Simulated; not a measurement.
# Si6Au4Li6, PBE: a self-consistent calculation at fixed positions

Program: an electronic-structure code (development build), plane waves with its own PAW datasets. The cell is a known structure type with other elements put in, then strained and with its atoms displaced. It was generated, and needn't be a real material.

## Input

Lengths are in Å, energies in eV and positions fractional. Keys for the starting density, mixing and convergence are left out.

```yaml
crystal:
  lattice:
    - [5.893991, -0.030321, 0.099419]
    - [-0.030321, 5.96987, 0.017485]
    - [0.101209, 0.0178, 6.007142]
  atoms:
    - { symbol: Si, position: [0.256867, 0.234672, 0.251396] }
    - { symbol: Si, position: [0.247856, 0.241774, 0.730448] }
    - { symbol: Si, position: [0.771889, 0.718961, 0.760969] }
    - { symbol: Si, position: [0.683954, 0.736938, 0.247425] }
    - { symbol: Au, position: [0.988217, 0.026135, 0.021535] }
    - { symbol: Au, position: [0.512778, 0.021065, 0.486892] }
    - { symbol: Au, position: [0.474185, 0.468939, 0.993797] }
    - { symbol: Au, position: [0.014675, 0.491777, 0.536778] }
    - { symbol: Li, position: [0.012763, 0.990716, 0.507117] }
    - { symbol: Li, position: [0.465388, 0.993702, 0.972358] }
    - { symbol: Li, position: [0.492334, 0.531046, 0.51712] }
    - { symbol: Li, position: [0.994645, 0.498531, 0.992595] }
    - { symbol: Si, position: [0.273982, 0.748555, 0.314405] }
    - { symbol: Si, position: [0.75593, 0.197827, 0.74485] }
    - { symbol: Li, position: [0.751535, 0.231418, 0.328536] }
    - { symbol: Li, position: [0.246248, 0.768708, 0.752772] }
kpoints:
  mp_grid: { grid: [3, 3, 3], shift: [0.5, 0.5, 0.0] }
magnetization:
  spin_polarized: false
scf:
  occupations: { method: fermi_dirac }
  lower_state_search: "off"
hamiltonian:
  pseudopotentials: { kind: paw }
  xc: pbe
basis:
  ecutwfc: 420
```

## Result

- Free energy: -57639.5421 eV per cell, -3602.4714 eV per atom (its zero depends on the PAW datasets)
- Energy extrapolated to zero smearing: -57639.4790 eV per cell
- Valence electrons: 118
- k-points at the start of the run: 14
- Spin: not polarised

Electrons near each atom are the smooth valence density's integral over a sphere (radii in Å: Si 1.40, Au 1.40, Li 1.40). The spheres may overlap, only waves up to 11 Å⁻¹ are summed, and the values aren't ionic charges.

| Atom | Electrons |
|---|---|
| Si 1 | 3.65 |
| Si 2 | 3.72 |
| Si 3 | 3.48 |
| Si 4 | 3.51 |
| Au 5 | 18.10 |
| Au 6 | 18.42 |
| Au 7 | 18.13 |
| Au 8 | 18.25 |
| Li 9 | 3.31 |
| Li 10 | 3.18 |
| Li 11 | 3.43 |
| Li 12 | 3.06 |
| Si 13 | 3.64 |
| Si 14 | 3.66 |
| Li 15 | 3.75 |
| Li 16 | 3.16 |

Long-wave Fourier components of the smooth valence density, as its integral over the cell times exp(-iG·r), in electrons:

| h k l | d, Å | Re | Im |
|---|---|---|---|
| 0 0 1 | 6.005 | -2.21 | 2.27 |
| 0 1 0 | 5.970 | 1.13 | -8.15 |
| 1 0 0 | 5.891 | -0.87 | -2.64 |
| 1 0 1 | 4.278 | 1.36 | 2.10 |
| 0 1 1 | 4.247 | -0.98 | -8.87 |
| 0 1 -1 | 4.220 | -0.01 | 4.23 |
| 1 -1 0 | 4.215 | -0.60 | 4.80 |
| 1 1 0 | 4.172 | 0.00 | 5.40 |
| 1 0 -1 | 4.136 | -0.30 | -4.41 |
| 1 -1 1 | 3.482 | 46.0 | -2.94 |
| 1 1 1 | 3.472 | 40.1 | -3.38 |
| 1 -1 -1 | 3.418 | 43.4 | 4.04 |
| 1 1 -1 | 3.381 | 41.3 | 3.07 |
| 0 0 2 | 3.002 | 43.2 | -3.00 |

This state isn't known to be the ground state.
